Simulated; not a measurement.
# Ca2Ti2O6, r2SCAN: a self-consistent calculation at fixed positions

Program: an electronic-structure code (development build), plane waves with its own PAW datasets. The cell matches entry 1567490 of the Crystallography Open Database, at 1.008 times its volume per atom.

## Input

Lengths are in Å, energies in eV and positions fractional. Keys for the starting density, mixing and convergence are left out.

```yaml
crystal:
  lattice:
    - [3.90719902, 3.90719902, 0.0]
    - [3.90719902, -3.90719902, 0.0]
    - [0.0, 0.0, 3.90719902]
  atoms:
    - { symbol: Ca, position: [0.0, 0.0, 0.0] }
    - { symbol: Ca, position: [0.5, 0.5, 0.0] }
    - { symbol: Ti, position: [0.0, 0.5, 0.5] }
    - { symbol: Ti, position: [0.5, 0.0, 0.5] }
    - { symbol: O, position: [0.25, 0.75, 0.5] }
    - { symbol: O, position: [0.75, 0.25, 0.5] }
    - { symbol: O, position: [0.25, 0.25, 0.5] }
    - { symbol: O, position: [0.75, 0.75, 0.5] }
    - { symbol: O, position: [0.0, 0.5, 0.0] }
    - { symbol: O, position: [0.5, 0.0, 0.0] }
kpoints:
  mp_grid: { grid: [3, 3, 5], shift: [0.0, 0.0, 0.5] }
magnetization:
  spin_polarized: true
scf:
  occupations: { method: fermi_dirac, width: 0.0655 }
hamiltonian:
  pseudopotentials: { kind: paw }
  xc: r2scan
basis:
  ecutwfc: 500
```

## Result

- Free energy: -12081.7014 eV per cell, -1208.1701 eV per atom (its zero depends on the PAW datasets)
- Energy extrapolated to zero smearing: -12081.7014 eV per cell
- Valence electrons: 80
- k-points at the start of the run: 9
- Spin: collinear, with every site's spin moment under 0.01 μB

Electrons near each atom are the smooth valence density's integral over a sphere (radii in Å: Ca 1.40, Ti 1.40, O 0.95). The spheres may overlap, only waves up to 11 Å⁻¹ are summed, and the values aren't ionic charges.

| Atom | Electrons |
|---|---|
| Ca 1 | 8.29 |
| Ca 2 | 8.29 |
| Ti 3 | 11.98 |
| Ti 4 | 11.98 |
| O 5 | 5.76 |
| O 6 | 5.76 |
| O 7 | 5.76 |
| O 8 | 5.76 |
| O 9 | 5.76 |
| O 10 | 5.76 |

Long-wave Fourier components of the smooth valence density, as its integral over the cell times exp(-iG·r), in electrons:

| h k l | d, Å | Re | Im |
|---|---|---|---|
| 0 0 1 | 3.907 | -13.9 | 0.00 |
| 1 1 0 | 3.907 | -13.9 | 0.00 |
| 1 -1 0 | 3.907 | -13.9 | 0.00 |
| 0 2 0 | 2.763 | 15.1 | 0.00 |
| 1 1 1 | 2.763 | 15.1 | 0.00 |
| 1 1 -1 | 2.763 | 15.1 | 0.00 |
| 1 -1 1 | 2.763 | 15.1 | 0.00 |
| 1 -1 -1 | 2.763 | 15.1 | 0.00 |
| 2 0 0 | 2.763 | 15.1 | 0.00 |
| 0 2 1 | 2.256 | 18.8 | 0.00 |
| 0 2 -1 | 2.256 | 18.8 | 0.00 |
| 2 0 1 | 2.256 | 18.8 | 0.00 |
| 2 0 -1 | 2.256 | 18.8 | 0.00 |
| 0 0 2 | 1.954 | 33.8 | 0.00 |

This state isn't known to be the ground state.
